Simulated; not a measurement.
# InTm, r2SCAN: a self-consistent calculation at fixed positions

Program: an electronic-structure code (development build), plane waves with its own PAW datasets. The cell is a known structure type with other elements put in, then strained and with its atoms displaced. It was generated, and needn't be a real material.

## Input

Lengths are in Å, energies in eV and positions fractional. Keys for the starting density, mixing and convergence are left out.

```yaml
crystal:
  lattice:
    - [0.005957, 3.081464, 3.065672]
    - [3.075635, 0.004335, 3.067294]
    - [3.061355, 3.068806, 0.018615]
  atoms:
    - { symbol: In, position: [0.971643, 0.996126, 0.007666] }
    - { symbol: Tm, position: [0.236828, 0.263732, 0.236208] }
kpoints:
  mp_grid: { grid: [5, 5, 5], shift: [0.5, 0.5, 0.0] }
magnetization:
  spin_polarized: false
scf:
  occupations: { method: gaussian, width: 0.0183 }
  lower_state_search: standard
hamiltonian:
  pseudopotentials: { kind: paw }
  xc: r2scan
basis:
  ecutwfc: 500
```

## Result

- Free energy: -18531.4253 eV per cell, -9265.7127 eV per atom (its zero depends on the PAW datasets)
- Energy extrapolated to zero smearing: -18531.4251 eV per cell
- Valence electrons: 36
- k-points at the start of the run: 63
- Spin: not polarised

Electrons near each atom are the smooth valence density's integral over a sphere (radii in Å: In 1.40, Tm 1.40). The spheres may overlap, only waves up to 11 Å⁻¹ are summed, and the values aren't ionic charges.

| Atom | Electrons |
|---|---|
| In 1 | 11.89 |
| Tm 2 | 21.13 |

Long-wave Fourier components of the smooth valence density, as its integral over the cell times exp(-iG·r), in electrons:

| h k l | d, Å | Re | Im |
|---|---|---|---|
| 1 1 1 | 3.550 | 7.14 | 18.4 |
| 0 1 0 | 3.544 | 7.17 | -16.9 |
| 1 0 0 | 3.541 | 9.93 | -15.5 |
| 0 0 1 | 3.522 | 10.1 | -17.5 |
| 1 0 1 | 3.073 | -8.18 | -1.70 |
| 0 1 1 | 3.066 | -8.34 | -0.18 |
| 1 1 0 | 3.057 | -8.49 | 1.59 |
| 2 1 1 | 2.173 | 17.5 | 3.80 |
| 1 -1 0 | 2.173 | 17.7 | 2.94 |
| 1 2 1 | 2.172 | 17.8 | 0.89 |
| 1 1 2 | 2.167 | 17.7 | 2.70 |
| 0 1 -1 | 2.161 | 17.6 | -1.80 |
| 1 0 -1 | 2.158 | 17.7 | 1.11 |
| 2 0 1 | 1.855 | 1.24 | 11.7 |

This state isn't known to be the ground state.
